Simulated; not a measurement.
# CaPd3B, PBE: a self-consistent calculation at fixed positions

Program: an electronic-structure code (development build), plane waves with its own PAW datasets. The cell is a known structure type with other elements put in, then strained and with its atoms displaced. It was generated, and needn't be a real material.

## Input

Lengths are in Å, energies in eV and positions fractional. Keys for the starting density, mixing and convergence are left out.

```yaml
crystal:
  lattice:
    - [4.098496, 0.001667, -0.009131]
    - [0.001667, 4.124599, -0.000434]
    - [-0.009131, -0.000434, 4.069798]
  atoms:
    - { symbol: Ca, position: [0.997262, 0.014208, 0.002782] }
    - { symbol: Pd, position: [0.022193, 0.503175, 0.521343] }
    - { symbol: Pd, position: [0.466991, 0.983807, 0.516869] }
    - { symbol: Pd, position: [0.516915, 0.516885, 0.982827] }
    - { symbol: B, position: [0.513846, 0.489093, 0.518992] }
kpoints:
  mp_grid: { grid: [5, 5, 5], shift: [0.0, 0.0, 0.5] }
magnetization:
  spin_polarized: false
scf:
  occupations: { method: fermi_dirac, width: 0.0607 }
  lower_state_search: "off"
hamiltonian:
  pseudopotentials: { kind: paw }
  xc: pbe
basis:
  ecutwfc: 420
```

## Result

- Free energy: -22892.9661 eV per cell, -4578.5932 eV per atom (its zero depends on the PAW datasets)
- Energy extrapolated to zero smearing: -22892.9457 eV per cell
- Valence electrons: 67
- k-points at the start of the run: 63
- Spin: not polarised

Electrons near each atom are the smooth valence density's integral over a sphere (radii in Å: Ca 1.40, Pd 1.40, B 1.15). The spheres may overlap, only waves up to 11 Å⁻¹ are summed, and the values aren't ionic charges.

| Atom | Electrons |
|---|---|
| Ca 1 | 8.75 |
| Pd 2 | 17.71 |
| Pd 3 | 17.70 |
| Pd 4 | 17.75 |
| B 5 | 3.65 |

Long-wave Fourier components of the smooth valence density, as its integral over the cell times exp(-iG·r), in electrons:

| h k l | d, Å | Re | Im |
|---|---|---|---|
| 0 1 0 | 4.125 | -9.04 | 2.45 |
| 1 0 0 | 4.098 | -8.75 | -3.09 |
| 0 0 1 | 4.070 | -8.84 | 5.02 |
| 1 1 0 | 2.908 | -4.18 | -4.47 |
| 1 -1 0 | 2.906 | -4.50 | 0.53 |
| 0 1 -1 | 2.897 | -4.19 | 1.23 |
| 0 1 1 | 2.897 | -4.75 | -2.38 |
| 1 0 -1 | 2.894 | -4.86 | 6.21 |
| 1 0 1 | 2.881 | -4.22 | 3.88 |
| 1 1 -1 | 2.370 | 30.1 | 0.23 |
| 1 -1 -1 | 2.368 | 31.0 | 1.61 |
| 1 1 1 | 2.363 | 30.6 | -2.02 |
| 1 -1 1 | 2.362 | 30.9 | -0.69 |
| 0 2 0 | 2.062 | 27.0 | -0.94 |

This state isn't known to be the ground state.
